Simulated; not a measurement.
# Er2Ni2Sb2, PBE: a self-consistent calculation at fixed positions

Program: an electronic-structure code (development build), plane waves with its own PAW datasets. The cell is strained, with displaced atoms. It was generated, and needn't be a real material.

## Input

Lengths are in Å, energies in eV and positions fractional. Keys for the starting density, mixing and convergence are left out.

```yaml
crystal:
  lattice:
    - [-3.17992, -0.0496, 3.089961]
    - [2.964752, 0.010063, 2.874793]
    - [0.059663, 6.342836, -0.039538]
  atoms:
    - { symbol: Er, position: [0.966967, 0.008832, 0.53121] }
    - { symbol: Er, position: [0.46508, 0.541862, 0.007497] }
    - { symbol: Ni, position: [0.98905, 0.487435, 0.275676] }
    - { symbol: Ni, position: [0.484011, 0.024092, 0.759195] }
    - { symbol: Sb, position: [0.984252, 0.026242, 0.029662] }
    - { symbol: Sb, position: [0.523013, 0.487701, 0.496653] }
kpoints:
  mp_grid: { grid: [4, 4, 3], shift: [0.0, 0.0, 0.5] }
magnetization:
  spin_polarized: true
scf:
  occupations: { method: fermi_dirac, width: 0.0335 }
hamiltonian:
  pseudopotentials: { kind: paw }
  xc: pbe
basis:
  ecutwfc: 420
```

## Result

- Free energy: -48826.4338 eV per cell, -8137.7390 eV per atom (its zero depends on the PAW datasets)
- Energy extrapolated to zero smearing: -48826.4158 eV per cell
- Valence electrons: 110
- k-points at the start of the run: 26
- Spin: collinear
- Total spin moment of the cell: about 5.7 μB

Electrons near each atom are the smooth valence density's integral over a sphere (radii in Å: Er 1.40, Ni 1.38, Sb 1.40). The spheres may overlap, only waves up to 11 Å⁻¹ are summed, and the values aren't ionic charges. The spin moments are the program's own, from other spheres that don't overlap.

| Atom | Electrons | Spin moment, μB |
|---|---|---|
| Er 1 | 20.23 | 2.71 |
| Er 2 | 20.16 | 2.69 |
| Ni 3 | 18.04 | 0.09 |
| Ni 4 | 17.96 | 0.10 |
| Sb 5 | 13.37 | 0.01 |
| Sb 6 | 13.42 | 0.01 |

Long-wave Fourier components of the smooth valence density, as its integral over the cell times exp(-iG·r), in electrons:

| h k l | d, Å | Re | Im |
|---|---|---|---|
| 0 0 1 | 6.342 | -1.61 | 0.40 |
| 1 0 0 | 4.431 | 0.15 | 2.09 |
| 0 1 0 | 4.128 | 0.34 | -2.72 |
| 1 0 -1 | 3.671 | -16.2 | 19.7 |
| 1 0 1 | 3.595 | -12.4 | -34.6 |
| 0 1 1 | 3.466 | -6.87 | 35.1 |
| 0 1 -1 | 3.453 | -9.03 | -26.7 |
| 0 0 2 | 3.171 | 19.6 | -4.06 |
| 1 -1 0 | 3.066 | 17.6 | 7.69 |
| 1 1 0 | 2.977 | 19.1 | -0.95 |
| 1 -1 -1 | 2.780 | -3.06 | 5.97 |
| 1 -1 1 | 2.741 | 3.66 | 7.13 |
| 1 1 -1 | 2.707 | 4.65 | -2.22 |
| 1 1 1 | 2.682 | -1.51 | -2.17 |

This state isn't known to be the ground state. An open f shell has many self-consistent states, and a run often ends in a higher one.
